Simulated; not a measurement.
# PbCl3Rb, PBE: a self-consistent calculation at fixed positions

Program: an electronic-structure code (development build), plane waves with its own PAW datasets. The cell is a known structure type with other elements put in, at an estimated volume. It was generated, and needn't be a real material.

## Input

Lengths are in Å, energies in eV and positions fractional. Keys for the starting density, mixing and convergence are left out.

```yaml
crystal:
  lattice:
    - [5.496491, 0.0, 0.0]
    - [0.0, 5.496491, 0.0]
    - [0.0, 0.0, 5.496491]
  atoms:
    - { symbol: Pb, position: [0.0, 0.0, 0.0] }
    - { symbol: Cl, position: [0.5, 0.0, 0.0] }
    - { symbol: Cl, position: [0.0, 0.5, 0.0] }
    - { symbol: Cl, position: [0.0, 0.0, 0.5] }
    - { symbol: Rb, position: [0.5, 0.5, 0.5] }
kpoints:
  mp_grid: { grid: [4, 4, 4], shift: [0.0, 0.0, 0.0] }
magnetization:
  spin_polarized: false
scf:
  occupations: { method: fermi_dirac, width: 0.0265 }
  lower_state_search: "off"
hamiltonian:
  pseudopotentials: { kind: paw }
  xc: pbe
basis:
  ecutwfc: 420
```

## Result

- Free energy: -18419.4220 eV per cell, -3683.8844 eV per atom (its zero depends on the PAW datasets)
- Energy extrapolated to zero smearing: -18419.4220 eV per cell
- Valence electrons: 44
- k-points at the start of the run: 10
- Spin: not polarised

Electrons near each atom are the smooth valence density's integral over a sphere (radii in Å: Pb 1.40, Cl 1.28, Rb 1.40). The spheres may overlap, only waves up to 11 Å⁻¹ are summed, and the values aren't ionic charges.

| Atom | Electrons |
|---|---|
| Pb 1 | 11.91 |
| Cl 2 | 6.23 |
| Cl 3 | 6.23 |
| Cl 4 | 6.23 |
| Rb 5 | 7.41 |

Long-wave Fourier components of the smooth valence density, as its integral over the cell times exp(-iG·r), in electrons:

| h k l | d, Å | Re | Im |
|---|---|---|---|
| 0 0 1 | 5.497 | 10.2 | 0.00 |
| 0 1 0 | 5.497 | 10.2 | 0.00 |
| 1 0 0 | 5.497 | 10.2 | 0.00 |
| 0 1 1 | 3.887 | 9.90 | 0.00 |
| 0 1 -1 | 3.887 | 9.90 | 0.00 |
| 1 0 1 | 3.887 | 9.90 | 0.00 |
| 1 0 -1 | 3.887 | 9.90 | 0.00 |
| 1 1 0 | 3.887 | 9.90 | 0.00 |
| 1 -1 0 | 3.887 | 9.90 | 0.00 |
| 1 1 1 | 3.173 | -8.04 | 0.00 |
| 1 1 -1 | 3.173 | -8.04 | 0.00 |
| 1 -1 1 | 3.173 | -8.04 | 0.00 |
| 1 -1 -1 | 3.173 | -8.04 | 0.00 |
| 0 0 2 | 2.748 | 19.8 | 0.00 |

This state isn't known to be the ground state.
